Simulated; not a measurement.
# CoAl, r2SCANh: a self-consistent calculation at fixed positions

Program: an electronic-structure code (development build), plane waves with its own PAW datasets. The cell is a known structure type with other elements put in, at an estimated volume. It was generated, and needn't be a real material.

## Input

Lengths are in Å, energies in eV and positions fractional. Keys for the starting density, mixing and convergence are left out.

```yaml
crystal:
  lattice:
    - [2.791909, 0.0, 0.0]
    - [0.0, 2.791909, 0.0]
    - [0.0, 0.0, 2.791909]
  atoms:
    - { symbol: Co, position: [0.0, 0.0, 0.0] }
    - { symbol: Al, position: [0.5, 0.5, 0.5] }
kpoints:
  mp_grid: { grid: [4, 4, 4], shift: [0, 0, 0] }
magnetization:
  spin_polarized: false
scf:
  occupations: { method: fermi_dirac, width: 0.0606 }
hamiltonian:
  pseudopotentials: { kind: paw }
  xc: r2scanh
basis:
  ecutwfc: 500
```

## Result

The hybrid ran on the mesh above. Its free energy and density were then corrected to a 6×6×6 mesh, by adding the change that an r2SCAN run showed between the two meshes.

- Free energy: -5671.5951 eV per cell, -2835.7976 eV per atom (its zero depends on the PAW datasets)
- Valence electrons: 20
- k-points at the start of the run: 10
- Spin: not polarised

Electrons near each atom are the smooth valence density's integral over a sphere (radii in Å: Co 1.39, Al 1.40). The spheres may overlap, only waves up to 11 Å⁻¹ are summed, and the values aren't ionic charges.

| Atom | Electrons |
|---|---|
| Co 1 | 17.20 |
| Al 2 | 2.83 |

Long-wave Fourier components of the smooth valence density, as its integral over the cell times exp(-iG·r), in electrons:

| h k l | d, Å | Re | Im |
|---|---|---|---|
| 0 0 1 | 2.792 | 11.8 | 0.00 |
| 0 1 0 | 2.792 | 11.8 | 0.00 |
| 1 0 0 | 2.792 | 11.8 | 0.00 |
| 0 1 1 | 1.974 | 9.26 | 0.00 |
| 0 1 -1 | 1.974 | 9.26 | 0.00 |
| 1 0 1 | 1.974 | 9.26 | 0.00 |
| 1 0 -1 | 1.974 | 9.26 | 0.00 |
| 1 1 0 | 1.974 | 9.26 | 0.00 |
| 1 -1 0 | 1.974 | 9.26 | 0.00 |
| 1 1 1 | 1.612 | 7.88 | 0.00 |
| 1 1 -1 | 1.612 | 7.88 | 0.00 |
| 1 -1 1 | 1.612 | 7.88 | 0.00 |
| 1 -1 -1 | 1.612 | 7.88 | 0.00 |
| 0 0 2 | 1.396 | 6.31 | 0.00 |

This state isn't known to be the ground state.
